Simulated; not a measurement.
# ScB12Tl2I2, PBE: a self-consistent calculation at fixed positions

Program: an electronic-structure code (development build), plane waves with its own PAW datasets. The cell is a stack of two films. It was generated, and needn't be a real material.

## Input

Lengths are in Å, energies in eV and positions fractional. Keys for the starting density, mixing and convergence are left out.

```yaml
crystal:
  lattice:
    - [5.067738, -0.011527, 0.097908]
    - [0.012315, -5.174868, 0.184656]
    - [0.218675, -0.386043, 10.826644]
  atoms:
    - { symbol: Sc, position: [0.849562, 0.16759, 0.064628] }
    - { symbol: B, position: [0.380602, 0.994309, 0.061396] }
    - { symbol: B, position: [0.021847, 0.318468, 0.301956] }
    - { symbol: B, position: [0.695464, 0.662217, 0.06407] }
    - { symbol: B, position: [0.508596, 0.859292, 0.172907] }
    - { symbol: B, position: [0.326594, 0.317953, 0.059543] }
    - { symbol: B, position: [0.695433, 0.015592, 0.302549] }
    - { symbol: B, position: [0.022, 0.688793, 0.051576] }
    - { symbol: B, position: [0.160883, 0.485404, 0.186725] }
    - { symbol: B, position: [0.536561, 0.530038, 0.1823] }
    - { symbol: B, position: [0.170052, 0.861607, 0.182428] }
    - { symbol: B, position: [0.008741, 0.057081, 0.302515] }
    - { symbol: B, position: [0.681267, 0.34033, 0.288903] }
    - { symbol: Tl, position: [0.984748, 0.664985, 0.788093] }
    - { symbol: Tl, position: [0.026457, 0.159333, 0.547353] }
    - { symbol: I, position: [0.514448, 0.681104, 0.52182] }
    - { symbol: I, position: [0.508524, 0.176924, 0.815115] }
kpoints:
  mp_grid: { grid: [4, 4, 2], shift: [0.5, 0.0, 0.5] }
magnetization:
  spin_polarized: false
scf:
  occupations: { method: fermi_dirac }
  lower_state_search: "off"
hamiltonian:
  pseudopotentials: { kind: paw }
  xc: pbe
basis:
  ecutwfc: 420
```

## Result

- Free energy: -41911.9248 eV per cell, -2465.4073 eV per atom (its zero depends on the PAW datasets)
- Energy extrapolated to zero smearing: -41911.8364 eV per cell
- Valence electrons: 107
- k-points at the start of the run: 16
- Spin: not polarised

Electrons near each atom are the smooth valence density's integral over a sphere (radii in Å: Sc 1.40, B 1.15, Tl 1.40, I 1.40). The spheres may overlap, only waves up to 11 Å⁻¹ are summed, and the values aren't ionic charges.

| Atom | Electrons |
|---|---|
| Sc 1 | 9.57 |
| B 2 | 3.30 |
| B 3 | 3.64 |
| B 4 | 3.13 |
| B 5 | 3.59 |
| B 6 | 2.76 |
| B 7 | 3.01 |
| B 8 | 2.88 |
| B 9 | 3.19 |
| B 10 | 3.45 |
| B 11 | 3.14 |
| B 12 | 3.59 |
| B 13 | 3.10 |
| Tl 14 | 11.15 |
| Tl 15 | 11.16 |
| I 16 | 15.03 |
| I 17 | 15.06 |

Long-wave Fourier components of the smooth valence density, as its integral over the cell times exp(-iG·r), in electrons:

| h k l | d, Å | Re | Im |
|---|---|---|---|
| 0 0 1 | 10.800 | 2.86 | 3.24 |
| 0 0 2 | 5.400 | 2.42 | -9.16 |
| 0 1 0 | 5.165 | 4.92 | -6.49 |
| 1 0 0 | 5.065 | -3.24 | 7.13 |
| 0 1 1 | 4.794 | 3.62 | -9.60 |
| 1 0 1 | 4.656 | 4.09 | -0.88 |
| 0 1 -1 | 4.536 | 3.69 | -8.30 |
| 1 0 -1 | 4.518 | 1.12 | 7.32 |
| 0 1 2 | 3.873 | 5.45 | 4.37 |
| 1 0 2 | 3.769 | -3.57 | -4.52 |
| 1 0 -2 | 3.624 | -1.07 | 6.50 |
| 1 1 0 | 3.621 | 4.04 | -3.22 |
| 1 -1 0 | 3.612 | -0.80 | 5.56 |
| 0 1 -2 | 3.607 | -3.41 | 3.51 |

This state isn't known to be the ground state.
